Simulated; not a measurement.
# Ni2As2, r2SCAN: a self-consistent calculation at fixed positions

Program: an electronic-structure code (development build), plane waves with its own PAW datasets. The cell is strained, with displaced atoms. It was generated, and needn't be a real material.

## Input

Lengths are in Å, energies in eV and positions fractional. Keys for the starting density, mixing and convergence are left out.

```yaml
crystal:
  lattice:
    - [1.858312, 3.15119, 0.025621]
    - [-1.880894, 3.164227, 0.021452]
    - [0.005806, 0.037853, 5.261857]
  atoms:
    - { symbol: Ni, position: [0.003271, 0.097948, 0.988287] }
    - { symbol: Ni, position: [0.001405, 0.991102, 0.539779] }
    - { symbol: As, position: [0.317439, 0.349987, 0.179388] }
    - { symbol: As, position: [0.695587, 0.663392, 0.753778] }
kpoints:
  mp_grid: { grid: [6, 6, 4], shift: [0.5, 0.0, 0.0] }
magnetization:
  spin_polarized: false
scf:
  occupations: { method: fermi_dirac, width: 0.0269 }
  lower_state_search: "off"
hamiltonian:
  pseudopotentials: { kind: paw }
  xc: r2scan
basis:
  ecutwfc: 500
```

## Result

- Free energy: -21419.6693 eV per cell, -5354.9173 eV per atom (its zero depends on the PAW datasets)
- Energy extrapolated to zero smearing: -21419.6665 eV per cell
- Valence electrons: 66
- k-points at the start of the run: 72
- Spin: not polarised

Electrons near each atom are the smooth valence density's integral over a sphere (radii in Å: Ni 1.38, As 1.40). The spheres may overlap, only waves up to 11 Å⁻¹ are summed, and the values aren't ionic charges.

| Atom | Electrons |
|---|---|
| Ni 1 | 18.36 |
| Ni 2 | 17.68 |
| As 3 | 14.29 |
| As 4 | 14.35 |

Long-wave Fourier components of the smooth valence density, as the integral over the cell of the density times exp(-iG·r), in electrons:

| h k l | d, Å | Re | Im |
|---|---|---|---|
| 0 0 1 | 5.261 | 6.30 | 6.47 |
| 0 1 0 | 3.227 | 13.9 | -6.88 |
| 1 0 0 | 3.208 | 20.3 | -0.09 |
| 1 1 0 | 3.157 | 13.5 | -6.69 |
| 0 1 1 | 2.758 | -19.1 | -7.22 |
| 1 0 1 | 2.750 | -17.9 | 0.91 |
| 0 1 -1 | 2.744 | 10.1 | -15.5 |
| 1 0 -1 | 2.727 | 15.2 | -8.18 |
| 1 1 1 | 2.725 | 10.7 | -2.77 |
| 1 1 -1 | 2.690 | -19.1 | -7.28 |
| 0 0 2 | 2.631 | 8.81 | -11.0 |
| 0 1 2 | 2.045 | 20.7 | -8.92 |
| 1 0 2 | 2.043 | 18.7 | -4.39 |
| 1 1 2 | 2.036 | 30.9 | -5.47 |

This state isn't known to be the ground state. Spin polarisation was switched off, and a magnetic state may lie much lower.
